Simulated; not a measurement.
# PtTl2F6, a composed functional: a self-consistent calculation at fixed positions

Program: an electronic-structure code (development build), plane waves with its own PAW datasets. The cell is a known structure type with other elements put in, then strained and with its atoms displaced. It was generated, and needn't be a real material.

## Input

Lengths are in Å, energies in eV and positions fractional. Keys for the starting density, mixing and convergence are left out.

```yaml
crystal:
  lattice:
    - [-0.019498, 4.082695, 4.124744]
    - [4.011914, -0.023439, 4.128684]
    - [4.026833, 4.101554, -0.038358]
  atoms:
    - { symbol: Pt, position: [0.977343, 0.055079, 0.967169] }
    - { symbol: Tl, position: [0.269746, 0.274212, 0.197941] }
    - { symbol: Tl, position: [0.739904, 0.761964, 0.758537] }
    - { symbol: F, position: [0.767074, 0.22392, 0.24062] }
    - { symbol: F, position: [0.235093, 0.780427, 0.205883] }
    - { symbol: F, position: [0.239434, 0.796866, 0.766611] }
    - { symbol: F, position: [0.768851, 0.253391, 0.737778] }
    - { symbol: F, position: [0.260679, 0.255062, 0.743465] }
    - { symbol: F, position: [0.729417, 0.813687, 0.212651] }
kpoints:
  mp_grid: { grid: [4, 4, 4], shift: [0.5, 0.0, 0.0] }
magnetization:
  spin_polarized: false
scf:
  occupations: { method: fermi_dirac }
  lower_state_search: "off"
hamiltonian:
  pseudopotentials: { kind: paw }
  xc: { exchange: { rpbe: 0.4, rpw86: 0.6 }, correlation: pbe }
basis:
  ecutwfc: 420
```

## Result

- Free energy: -40451.2214 eV per cell, -4494.5802 eV per atom (its zero depends on the PAW datasets)
- Energy extrapolated to zero smearing: -40451.2212 eV per cell
- Valence electrons: 86
- k-points at the start of the run: 32
- Spin: not polarised

Electrons near each atom are the smooth valence density's integral over a sphere (radii in Å: Pt 1.40, Tl 1.40, F 0.96). The spheres may overlap, only waves up to 11 Å⁻¹ are summed, and the values aren't ionic charges.

| Atom | Electrons |
|---|---|
| Pt 1 | 18.00 |
| Tl 2 | 11.15 |
| Tl 3 | 11.14 |
| F 4 | 6.80 |
| F 5 | 6.67 |
| F 6 | 6.76 |
| F 7 | 6.80 |
| F 8 | 6.66 |
| F 9 | 6.66 |

Long-wave Fourier components of the smooth valence density, as its integral over the cell times exp(-iG·r), in electrons:

| h k l | d, Å | Re | Im |
|---|---|---|---|
| 0 0 1 | 4.753 | 20.9 | 3.70 |
| 0 1 0 | 4.729 | 18.7 | -5.41 |
| 1 0 0 | 4.724 | 13.3 | 1.90 |
| 1 1 1 | 4.694 | 17.1 | -0.21 |
| 1 1 0 | 4.146 | 7.64 | -0.38 |
| 1 0 1 | 4.104 | 6.96 | 2.15 |
| 0 1 1 | 4.029 | 8.15 | -1.29 |
| 0 1 -1 | 2.932 | 12.4 | -2.63 |
| 2 1 1 | 2.902 | 13.0 | -0.69 |
| 1 0 -1 | 2.901 | 12.3 | -3.69 |
| 1 2 1 | 2.877 | 13.8 | -1.15 |
| 1 -1 0 | 2.877 | 11.5 | 6.93 |
| 1 1 2 | 2.873 | 13.0 | 3.63 |
| 1 1 -1 | 2.504 | 3.17 | -2.17 |

This state isn't known to be the ground state.
